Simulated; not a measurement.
# Mo, r2SCAN: a self-consistent calculation at fixed positions

Program: an electronic-structure code (development build), plane waves with its own PAW datasets. The system is an isolated atom, molecule or cluster in a periodic box.

## Input

Lengths are in Å, energies in eV and positions fractional. Keys for the starting density, mixing and convergence are left out.

```yaml
crystal:
  lattice:
    - [10.523509, 0.0, 0.0]
    - [0.0, 10.250874, 0.0]
    - [0.0, 0.0, 10.647748]
  atoms:
    - { symbol: Mo, position: [0.5, 0.5, 0.5], spin: 0.59 }
kpoints:
  mp_grid: { grid: [1, 1, 1], shift: [0.0, 0.0, 0.0] }
magnetization:
  spin_polarized: true
scf:
  occupations: { method: fermi_dirac, width: 0.0491 }
  lower_state_search: "off"
hamiltonian:
  pseudopotentials: { kind: paw }
  xc: r2scan
basis:
  ecutwfc: 500
```

## Result

- Free energy: -4961.9703 eV per cell, -4961.9703 eV per atom (its zero depends on the PAW datasets)
- Valence electrons: 14
- Spin: collinear
- Total spin moment of the cell: about 6.0 μB

Electrons near each atom are the smooth valence density's integral over a sphere (radii in Å: Mo 1.40). The spheres may overlap, only waves up to 11 Å⁻¹ are summed, and the values aren't ionic charges. The spin moments are the program's own, from other spheres that don't overlap.

| Atom | Electrons | Spin moment, μB |
|---|---|---|
| Mo 1 | 12.25 | 6.00 |

Long-wave Fourier components of the smooth valence density, as its integral over the cell times exp(-iG·r), in electrons:

| h k l | d, Å | Re | Im |
|---|---|---|---|
| 0 0 1 | 10.648 | -13.2 | 0.00 |
| 1 0 0 | 10.524 | -13.2 | 0.00 |
| 0 1 0 | 10.251 | -13.2 | 0.00 |
| 1 0 1 | 7.485 | 12.5 | 0.00 |
| 1 0 -1 | 7.485 | 12.5 | 0.00 |
| 0 1 1 | 7.385 | 12.5 | 0.00 |
| 0 1 -1 | 7.385 | 12.5 | 0.00 |
| 1 1 0 | 7.343 | 12.5 | 0.00 |
| 1 -1 0 | 7.343 | 12.5 | 0.00 |
| 1 1 1 | 6.045 | -11.8 | 0.00 |
| 1 1 -1 | 6.045 | -11.8 | 0.00 |
| 1 -1 1 | 6.045 | -11.8 | 0.00 |
| 1 -1 -1 | 6.045 | -11.8 | 0.00 |
| 0 0 2 | 5.324 | 11.3 | 0.00 |

This state isn't known to be the ground state.
